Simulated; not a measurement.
# S6P2Hg2, HSE06: a self-consistent calculation at fixed positions

Program: an electronic-structure code (development build), plane waves with its own PAW datasets. The cell is a known structure type with other elements put in, then strained and with its atoms displaced. It was generated, and needn't be a real material.

## Input

Lengths are in Å, energies in eV and positions fractional. Keys for the starting density, mixing and convergence are left out.

```yaml
crystal:
  lattice:
    - [5.659577, 3.566087, 0.033842]
    - [5.630327, -3.519232, -0.0578]
    - [1.577847, -3.606643, -5.400024]
  atoms:
    - { symbol: S, position: [0.188804, 0.139573, 0.045011] }
    - { symbol: S, position: [0.808083, 0.870506, 0.952451] }
    - { symbol: P, position: [0.334322, 0.953724, 0.39415] }
    - { symbol: P, position: [0.644759, 0.080761, 0.586559] }
    - { symbol: S, position: [0.294543, 0.209758, 0.516098] }
    - { symbol: S, position: [0.741409, 0.772618, 0.481847] }
    - { symbol: S, position: [0.289897, 0.653243, 0.631721] }
    - { symbol: S, position: [0.708155, 0.356429, 0.339357] }
    - { symbol: Hg, position: [0.251251, 0.733528, 0.9772] }
    - { symbol: Hg, position: [0.731304, 0.275542, 0.998126] }
kpoints:
  mp_grid: { grid: [2, 2, 2], shift: [0, 0, 0] }
magnetization:
  spin_polarized: false
scf:
  occupations: { method: fermi_dirac }
hamiltonian:
  pseudopotentials: { kind: paw }
  xc: hse06
basis:
  ecutwfc: 420
```

## Result

The hybrid ran on the mesh above. Its free energy and density were then corrected to a 3×4×4 mesh, by adding the change that a PBE run showed between the two meshes.

- Free energy: -34559.8749 eV per cell, -3455.9875 eV per atom (its zero depends on the PAW datasets)
- Valence electrons: 86
- k-points at the start of the run: 8
- Spin: not polarised

Electrons near each atom are the smooth valence density's integral over a sphere (radii in Å: S 1.32, P 1.39, Hg 1.40). The spheres may overlap, only waves up to 11 Å⁻¹ are summed, and the values aren't ionic charges.

| Atom | Electrons |
|---|---|
| S 1 | 5.57 |
| S 2 | 5.48 |
| P 3 | 5.51 |
| P 4 | 5.52 |
| S 5 | 5.58 |
| S 6 | 5.26 |
| S 7 | 5.46 |
| S 8 | 5.45 |
| Hg 9 | 18.54 |
| Hg 10 | 18.54 |

Long-wave Fourier components of the smooth valence density, as the integral over the cell of the density times exp(-iG·r), in electrons:

| h k l | d, Å | Re | Im |
|---|---|---|---|
| 0 1 1 | 5.593 | -10.1 | -0.53 |
| 1 0 0 | 5.544 | -6.65 | -0.13 |
| 1 1 0 | 5.407 | 27.7 | 1.36 |
| 0 0 1 | 5.349 | 22.2 | 1.76 |
| 1 0 -1 | 4.933 | 2.48 | 0.44 |
| 0 1 0 | 4.807 | 3.86 | -0.35 |
| 1 1 1 | 4.505 | 24.4 | 2.39 |
| 1 -1 -1 | 3.542 | -16.1 | 1.35 |
| 1 1 -1 | 3.352 | 33.2 | -1.86 |
| 2 1 0 | 3.329 | -7.12 | -0.16 |
| 0 1 2 | 3.323 | -0.88 | -0.07 |
| 1 2 1 | 3.310 | -14.7 | 0.03 |
| 1 0 1 | 3.264 | 7.48 | 0.34 |
| 1 -1 -2 | 2.989 | -19.2 | 1.25 |

This state isn't known to be the ground state.
